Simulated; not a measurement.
# Sc2Au4, a composed functional: a self-consistent calculation at fixed positions

Program: an electronic-structure code (development build), plane waves with its own PAW datasets. The cell is a known structure type with other elements put in, at an estimated volume. It was generated, and needn't be a real material.

## Input

Lengths are in Å, energies in eV and positions fractional. Keys for the starting density, mixing and convergence are left out.

```yaml
crystal:
  lattice:
    - [0.0, 3.806376, 3.806376]
    - [3.806376, 0.0, 3.806376]
    - [3.806376, 3.806376, 0.0]
  atoms:
    - { symbol: Sc, position: [0.0, 0.0, 0.0] }
    - { symbol: Sc, position: [0.25, 0.25, 0.25] }
    - { symbol: Au, position: [0.625, 0.625, 0.625] }
    - { symbol: Au, position: [0.125, 0.625, 0.625] }
    - { symbol: Au, position: [0.625, 0.625, 0.125] }
    - { symbol: Au, position: [0.625, 0.125, 0.625] }
kpoints:
  mp_grid: { grid: [3, 3, 3], shift: [0, 0, 0] }
magnetization:
  spin_polarized: false
scf:
  occupations: { method: fermi_dirac }
hamiltonian:
  pseudopotentials: { kind: paw }
  xc: { exchange: pbe, correlation: pbe, exx: { coeff: 0.43 } }
basis:
  ecutwfc: 420
```

## Result

The hybrid ran on the mesh above. Its free energy and density were then corrected to a 4×4×4 mesh, by adding the change that a PBE run showed between the two meshes.

- Free energy: -56873.0681 eV per cell, -9478.8447 eV per atom (its zero depends on the PAW datasets)
- Valence electrons: 98
- k-points at the start of the run: 4
- Spin: not polarised

Electrons near each atom are the smooth valence density's integral over a sphere (radii in Å: Sc 1.40, Au 1.40). The spheres may overlap, only waves up to 11 Å⁻¹ are summed, and the values aren't ionic charges.

| Atom | Electrons |
|---|---|
| Sc 1 | 9.20 |
| Sc 2 | 9.20 |
| Au 3 | 18.14 |
| Au 4 | 18.14 |
| Au 5 | 18.14 |
| Au 6 | 18.14 |

Long-wave Fourier components of the smooth valence density, as its integral over the cell times exp(-iG·r), in electrons:

| h k l | d, Å | Re | Im |
|---|---|---|---|
| 1 1 1 | 4.395 | -13.3 | -13.3 |
| 0 1 0 | 4.395 | -13.3 | 13.3 |
| 1 0 0 | 4.395 | -13.3 | 13.3 |
| 0 0 1 | 4.395 | -13.3 | 13.3 |
| 0 1 -1 | 2.692 | 11.0 | 0.00 |
| 1 0 -1 | 2.692 | 11.0 | 0.00 |
| 1 1 2 | 2.692 | 11.0 | 0.00 |
| 1 2 1 | 2.692 | 11.0 | 0.00 |
| 1 -1 0 | 2.692 | 11.0 | 0.00 |
| 2 1 1 | 2.692 | 11.0 | 0.00 |
| 0 1 2 | 2.295 | 17.0 | 17.0 |
| 0 2 1 | 2.295 | 17.0 | 17.0 |
| 1 0 2 | 2.295 | 17.0 | 17.0 |
| 1 2 2 | 2.295 | 17.0 | -17.0 |

This state isn't known to be the ground state.
